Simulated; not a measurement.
# Cu4Sn5Pr2, PBE: a self-consistent calculation at fixed positions

Program: an electronic-structure code (development build), plane waves with its own PAW datasets. The cell is a known structure type with other elements put in, then strained and with its atoms displaced. It was generated, and needn't be a real material.

## Input

Lengths are in Å, energies in eV and positions fractional. Keys for the starting density, mixing and convergence are left out.

```yaml
crystal:
  lattice:
    - [-0.115363, 4.469826, -0.002555]
    - [4.31469, -0.115363, -0.001381]
    - [2.10357, 2.18446, -12.388205]
  atoms:
    - { symbol: Cu, position: [0.414922, 0.461629, 0.11664] }
    - { symbol: Sn, position: [0.132537, 0.154342, 0.709737] }
    - { symbol: Cu, position: [0.545822, 0.533699, 0.911237] }
    - { symbol: Pr, position: [0.688986, 0.706131, 0.633736] }
    - { symbol: Pr, position: [0.987094, 0.001738, 0.998774] }
    - { symbol: Sn, position: [0.302243, 0.802612, 0.420118] }
    - { symbol: Sn, position: [0.788256, 0.31823, 0.416705] }
    - { symbol: Sn, position: [0.38558, 0.929923, 0.188292] }
    - { symbol: Sn, position: [0.88034, 0.36508, 0.1999] }
    - { symbol: Cu, position: [0.079684, 0.60453, 0.808382] }
    - { symbol: Cu, position: [0.624246, 0.054934, 0.803794] }
kpoints:
  mp_grid: { grid: [4, 4, 2], shift: [0.5, 0.5, 0.0] }
magnetization:
  spin_polarized: false
scf:
  occupations: { method: fermi_dirac }
  lower_state_search: "off"
hamiltonian:
  pseudopotentials: { kind: paw }
  xc: pbe
basis:
  ecutwfc: 420
```

## Result

- Free energy: -70490.8160 eV per cell, -6408.2560 eV per atom (its zero depends on the PAW datasets)
- Energy extrapolated to zero smearing: -70490.3234 eV per cell
- Valence electrons: 172
- k-points at the start of the run: 16
- Spin: not polarised

Electrons near each atom are the smooth valence density's integral over a sphere (radii in Å: Cu 1.40, Sn 1.40, Pr 1.40). The spheres may overlap, only waves up to 11 Å⁻¹ are summed, and the values aren't ionic charges.

| Atom | Electrons |
|---|---|
| Cu 1 | 19.11 |
| Sn 2 | 12.57 |
| Cu 3 | 18.52 |
| Pr 4 | 10.43 |
| Pr 5 | 10.39 |
| Sn 6 | 12.24 |
| Sn 7 | 12.29 |
| Sn 8 | 12.56 |
| Sn 9 | 12.51 |
| Cu 10 | 18.71 |
| Cu 11 | 18.72 |

Long-wave Fourier components of the smooth valence density, as its integral over the cell times exp(-iG·r), in electrons:

| h k l | d, Å | Re | Im |
|---|---|---|---|
| 0 0 1 | 12.386 | 29.1 | 16.2 |
| 0 0 2 | 6.193 | -24.5 | 10.3 |
| 1 0 1 | 4.395 | -23.2 | 4.30 |
| 1 0 0 | 4.393 | -16.2 | 1.14 |
| 0 1 1 | 4.247 | -24.2 | 4.53 |
| 0 1 0 | 4.246 | -16.3 | 0.26 |
| 0 0 3 | 4.129 | -36.4 | -26.0 |
| 1 0 2 | 3.930 | -20.6 | 5.48 |
| 1 0 -1 | 3.926 | -5.31 | -12.2 |
| 0 1 2 | 3.822 | -17.7 | 6.17 |
| 0 1 -1 | 3.820 | -5.96 | -9.02 |
| 1 0 3 | 3.319 | -1.37 | -4.63 |
| 1 0 -2 | 3.315 | 2.82 | 0.90 |
| 0 1 3 | 3.253 | 3.59 | -9.71 |

This state isn't known to be the ground state.
